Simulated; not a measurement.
# CeMg2Cr2C, r2SCAN: a self-consistent calculation at fixed positions

Program: an electronic-structure code (development build), plane waves with its own PAW datasets. The cell is a known structure type with other elements put in, at an estimated volume. It was generated, and needn't be a real material.

## Input

Lengths are in Å, energies in eV and positions fractional. Keys for the starting density, mixing and convergence are left out.

```yaml
crystal:
  lattice:
    - [4.004848, 0.0, 0.0]
    - [0.0, 4.004848, 0.0]
    - [0.0, 0.0, 5.274946]
  atoms:
    - { symbol: Ce, position: [0.0, 0.0, 0.0] }
    - { symbol: Mg, position: [0.5, 0.5, 0.224] }
    - { symbol: Mg, position: [0.5, 0.5, 0.776] }
    - { symbol: Cr, position: [0.0, 0.5, 0.5] }
    - { symbol: Cr, position: [0.5, 0.0, 0.5] }
    - { symbol: C, position: [0.0, 0.0, 0.5] }
kpoints:
  mp_grid: { grid: [5, 5, 4], shift: [0.0, 0.0, 0.0] }
magnetization:
  spin_polarized: false
scf:
  occupations: { method: fermi_dirac }
  lower_state_search: "off"
hamiltonian:
  pseudopotentials: { kind: paw }
  xc: r2scan
basis:
  ecutwfc: 500
```

## Result

- Free energy: -17455.8486 eV per cell, -2909.3081 eV per atom (its zero depends on the PAW datasets)
- Energy extrapolated to zero smearing: -17455.7129 eV per cell
- Valence electrons: 64
- k-points at the start of the run: 18
- Spin: not polarised

Electrons near each atom are the smooth valence density's integral over a sphere (radii in Å: Ce 1.40, Mg 1.40, Cr 1.40, C 1.06). The spheres may overlap, only waves up to 11 Å⁻¹ are summed, and the values aren't ionic charges.

| Atom | Electrons |
|---|---|
| Ce 1 | 9.45 |
| Mg 2 | 9.67 |
| Mg 3 | 9.67 |
| Cr 4 | 13.94 |
| Cr 5 | 13.94 |
| C 6 | 3.95 |

Long-wave Fourier components of the smooth valence density, as its integral over the cell times exp(-iG·r), in electrons:

| h k l | d, Å | Re | Im |
|---|---|---|---|
| 0 0 1 | 5.275 | -16.3 | 0.00 |
| 0 1 0 | 4.005 | -6.35 | 0.00 |
| 1 0 0 | 4.005 | -6.35 | 0.00 |
| 0 1 1 | 3.190 | 0.17 | 0.00 |
| 0 1 -1 | 3.190 | 0.17 | 0.00 |
| 1 0 1 | 3.190 | 0.17 | 0.00 |
| 1 0 -1 | 3.190 | 0.17 | 0.00 |
| 1 1 0 | 2.832 | 2.08 | 0.00 |
| 1 -1 0 | 2.832 | 2.08 | 0.00 |
| 0 0 2 | 2.638 | 9.80 | 0.00 |
| 1 1 1 | 2.495 | 19.5 | 0.00 |
| 1 1 -1 | 2.495 | 19.5 | 0.00 |
| 1 -1 1 | 2.495 | 19.5 | 0.00 |
| 1 -1 -1 | 2.495 | 19.5 | 0.00 |

This state isn't known to be the ground state.
